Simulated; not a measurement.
# Pd3Tl3Ce3, PBE: a self-consistent calculation at fixed positions

Program: an electronic-structure code (development build), plane waves with its own PAW datasets. The cell is a known structure type with other elements put in, at an estimated volume. It was generated, and needn't be a real material.

## Input

Lengths are in Å, energies in eV and positions fractional. Keys for the starting density, mixing and convergence are left out.

```yaml
crystal:
  lattice:
    - [7.868306, 0.0, 0.0]
    - [-3.934153, 6.814157, 0.0]
    - [0.0, 0.0, 3.801656]
  atoms:
    - { symbol: Pd, position: [0.0, 0.0, 0.5] }
    - { symbol: Pd, position: [0.3333, 0.6667, 0.0] }
    - { symbol: Pd, position: [0.6667, 0.3333, 0.0] }
    - { symbol: Tl, position: [0.245, 0.0, 0.0] }
    - { symbol: Tl, position: [0.755, 0.755, 0.0] }
    - { symbol: Tl, position: [0.0, 0.245, 0.0] }
    - { symbol: Ce, position: [0.585, 0.0, 0.5] }
    - { symbol: Ce, position: [0.415, 0.415, 0.5] }
    - { symbol: Ce, position: [0.0, 0.585, 0.5] }
kpoints:
  mp_grid: { grid: [3, 3, 5], shift: [0.0, 0.0, 0.5] }
magnetization:
  spin_polarized: false
scf:
  occupations: { method: fermi_dirac, width: 0.049 }
  lower_state_search: "off"
hamiltonian:
  pseudopotentials: { kind: paw }
  xc: pbe
basis:
  ecutwfc: 420
```

## Result

- Free energy: -74982.5063 eV per cell, -8331.3896 eV per atom (its zero depends on the PAW datasets)
- Energy extrapolated to zero smearing: -74982.4147 eV per cell
- Valence electrons: 129
- k-points at the start of the run: 12
- Spin: not polarised

Electrons near each atom are the smooth valence density's integral over a sphere (radii in Å: Pd 1.40, Tl 1.40, Ce 1.40). The spheres may overlap, only waves up to 11 Å⁻¹ are summed, and the values aren't ionic charges.

| Atom | Electrons |
|---|---|
| Pd 1 | 17.49 |
| Pd 2 | 17.33 |
| Pd 3 | 17.33 |
| Tl 4 | 11.48 |
| Tl 5 | 11.48 |
| Tl 6 | 11.48 |
| Ce 7 | 9.34 |
| Ce 8 | 9.34 |
| Ce 9 | 9.34 |

Long-wave Fourier components of the smooth valence density, as its integral over the cell times exp(-iG·r), in electrons:

| h k l | d, Å | Re | Im |
|---|---|---|---|
| 0 1 0 | 6.814 | 5.02 | 0.00 |
| 1 0 0 | 6.814 | 5.02 | 0.00 |
| 1 -1 0 | 6.814 | 5.00 | 0.00 |
| 1 1 0 | 3.934 | 25.2 | -4.58 |
| 1 -2 0 | 3.934 | 25.2 | -4.58 |
| 2 -1 0 | 3.934 | 25.2 | 4.58 |
| 0 0 1 | 3.802 | 20.3 | 0.00 |
| 0 2 0 | 3.407 | 3.02 | 0.00 |
| 2 0 0 | 3.407 | 3.02 | 0.00 |
| 2 -2 0 | 3.407 | 3.05 | 0.00 |
| 0 1 1 | 3.320 | -13.2 | 0.00 |
| 0 1 -1 | 3.320 | -13.2 | 0.00 |
| 1 0 1 | 3.320 | -13.2 | 0.00 |
| 1 0 -1 | 3.320 | -13.2 | 0.00 |

This state isn't known to be the ground state.
